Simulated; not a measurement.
# Cs4P2As4, PBE with spin-orbit coupling: a self-consistent calculation at fixed positions

Program: an electronic-structure code (development build), plane waves with its own PAW datasets. The cell is a known structure type with other elements put in, at an estimated volume. It was generated, and needn't be a real material.

## Input

Lengths are in Å, energies in eV and positions fractional. Keys for the starting density, mixing and convergence are left out.

```yaml
crystal:
  lattice:
    - [0.0, 0.0, 6.757095]
    - [7.122016, -3.757559, 3.378548]
    - [7.122016, 3.757559, -3.378548]
  atoms:
    - { symbol: Cs, position: [0.34, 0.0129, 0.6929] }
    - { symbol: Cs, position: [0.66, 0.9871, 0.3071] }
    - { symbol: Cs, position: [0.16, 0.6929, 0.0129] }
    - { symbol: Cs, position: [0.84, 0.3071, 0.9871] }
    - { symbol: P, position: [0.25, 0.5, 0.5] }
    - { symbol: P, position: [0.75, 0.5, 0.5] }
    - { symbol: As, position: [0.3252, 0.773, 0.4234] }
    - { symbol: As, position: [0.6748, 0.227, 0.5766] }
    - { symbol: As, position: [0.1748, 0.4234, 0.773] }
    - { symbol: As, position: [0.8252, 0.5766, 0.227] }
kpoints:
  mp_grid: { grid: [4, 3, 3], shift: [0.5, 0.5, 0.5] }
magnetization:
  noncollinear: true
  spin_orbit: true
scf:
  occupations: { method: methfessel_paxton, width: 0.0841 }
hamiltonian:
  pseudopotentials: { kind: paw_fr }
  xc: pbe
basis:
  ecutwfc: 420
```

## Result

- Free energy: -43638.8250 eV per cell, -4363.8825 eV per atom (its zero depends on the PAW datasets)
- Energy extrapolated to zero smearing: -43638.8240 eV per cell
- Valence electrons: 106
- k-points at the start of the run: 12
- Spin: spinor wavefunctions, with every site's spin moment under 0.01 μB

Electrons near each atom are the smooth valence density's integral over a sphere (radii in Å: Cs 1.40, P 1.39, As 1.40). The spheres may overlap, only waves up to 11 Å⁻¹ are summed, and the values aren't ionic charges.

| Atom | Electrons |
|---|---|
| Cs 1 | 6.70 |
| Cs 2 | 6.70 |
| Cs 3 | 6.70 |
| Cs 4 | 6.70 |
| P 5 | 4.29 |
| P 6 | 4.29 |
| As 7 | 13.93 |
| As 8 | 13.93 |
| As 9 | 13.93 |
| As 10 | 13.93 |

Long-wave Fourier components of the smooth valence density, as its integral over the cell times exp(-iG·r), in electrons:

| h k l | d, Å | Re | Im |
|---|---|---|---|
| 0 1 1 | 7.122 | 18.9 | 0.00 |
| 0 0 1 | 6.647 | -19.5 | 0.00 |
| 0 1 0 | 6.647 | -19.5 | 0.00 |
| 1 0 -2 | 4.106 | -24.6 | 0.00 |
| 1 1 1 | 4.106 | -24.6 | 0.00 |
| 1 2 0 | 4.106 | 24.6 | 0.00 |
| 1 -1 -1 | 4.106 | 24.6 | 0.00 |
| 0 1 2 | 4.014 | -8.50 | 0.00 |
| 0 2 1 | 4.014 | -8.50 | 0.00 |
| 0 1 -1 | 3.758 | -29.2 | 0.00 |
| 0 2 2 | 3.561 | -43.9 | 0.00 |
| 2 1 -1 | 3.378 | 54.1 | 0.00 |
| 0 0 2 | 3.323 | -2.81 | 0.00 |
| 0 2 0 | 3.323 | -2.81 | 0.00 |

This state isn't known to be the ground state.
